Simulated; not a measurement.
# ThRh2, a composed functional: a self-consistent calculation at fixed positions

Program: an electronic-structure code (development build), plane waves with its own PAW datasets. The cell is a crystal's, with a point defect. It was generated, and needn't be a real material.

## Input

Lengths are in Å, energies in eV and positions fractional. Keys for the starting density, mixing and convergence are left out.

```yaml
crystal:
  lattice:
    - [4.25536, -0.008734, 0.085705]
    - [-0.008734, 4.238248, 0.08386]
    - [0.085705, 0.08386, 4.389983]
  atoms:
    - { symbol: Th, position: [0.995757, 0.001396, 0.981972] }
    - { symbol: Rh, position: [0.018618, 0.521703, 0.464688] }
    - { symbol: Rh, position: [0.540103, 0.520266, 0.960702] }
kpoints:
  mp_grid: { grid: [3, 3, 3], shift: [0, 0, 0] }
magnetization:
  spin_polarized: false
scf:
  occupations: { method: cold, width: 0.0236 }
hamiltonian:
  pseudopotentials: { kind: paw }
  xc:
    exchange: pbe
    correlation: pbe
    exx: [{ coeff: 0.249, omega: 1.022 }, { coeff: 0.115 }]
basis:
  ecutwfc: 420
```

## Result

The hybrid ran on the mesh above. Its free energy and density were then corrected to a 4×4×4 mesh, by adding the change that a PBE run showed between the two meshes.

- Free energy: -26044.2221 eV per cell, -8681.4074 eV per atom (its zero depends on the PAW datasets)
- Valence electrons: 46
- k-points at the start of the run: 14
- Spin: not polarised

Electrons near each atom are the smooth valence density's integral over a sphere (radii in Å: Th 1.40, Rh 1.40). The spheres may overlap, only waves up to 11 Å⁻¹ are summed, and the values aren't ionic charges.

| Atom | Electrons |
|---|---|
| Th 1 | 8.49 |
| Rh 2 | 16.12 |
| Rh 3 | 16.19 |

Long-wave Fourier components of the smooth valence density, as its integral over the cell times exp(-iG·r), in electrons:

| h k l | d, Å | Re | Im |
|---|---|---|---|
| 0 0 1 | 4.385 | 6.53 | 1.06 |
| 1 0 0 | 4.253 | 6.72 | 2.01 |
| 0 1 0 | 4.236 | -20.2 | 3.52 |
| 1 0 1 | 3.115 | -18.0 | -0.50 |
| 0 1 1 | 3.108 | 4.01 | 0.07 |
| 1 -1 0 | 3.009 | 3.66 | -1.46 |
| 1 0 -1 | 2.994 | -15.7 | 8.39 |
| 1 1 0 | 2.993 | 3.26 | -1.21 |
| 0 1 -1 | 2.989 | 3.71 | -0.28 |
| 1 1 1 | 2.539 | 20.7 | -1.19 |
| 1 -1 1 | 2.482 | 19.8 | 3.58 |
| 1 -1 -1 | 2.481 | 19.4 | -5.19 |
| 1 1 -1 | 2.411 | 16.8 | -9.22 |
| 0 0 2 | 2.192 | 15.3 | 7.32 |

This state isn't known to be the ground state.
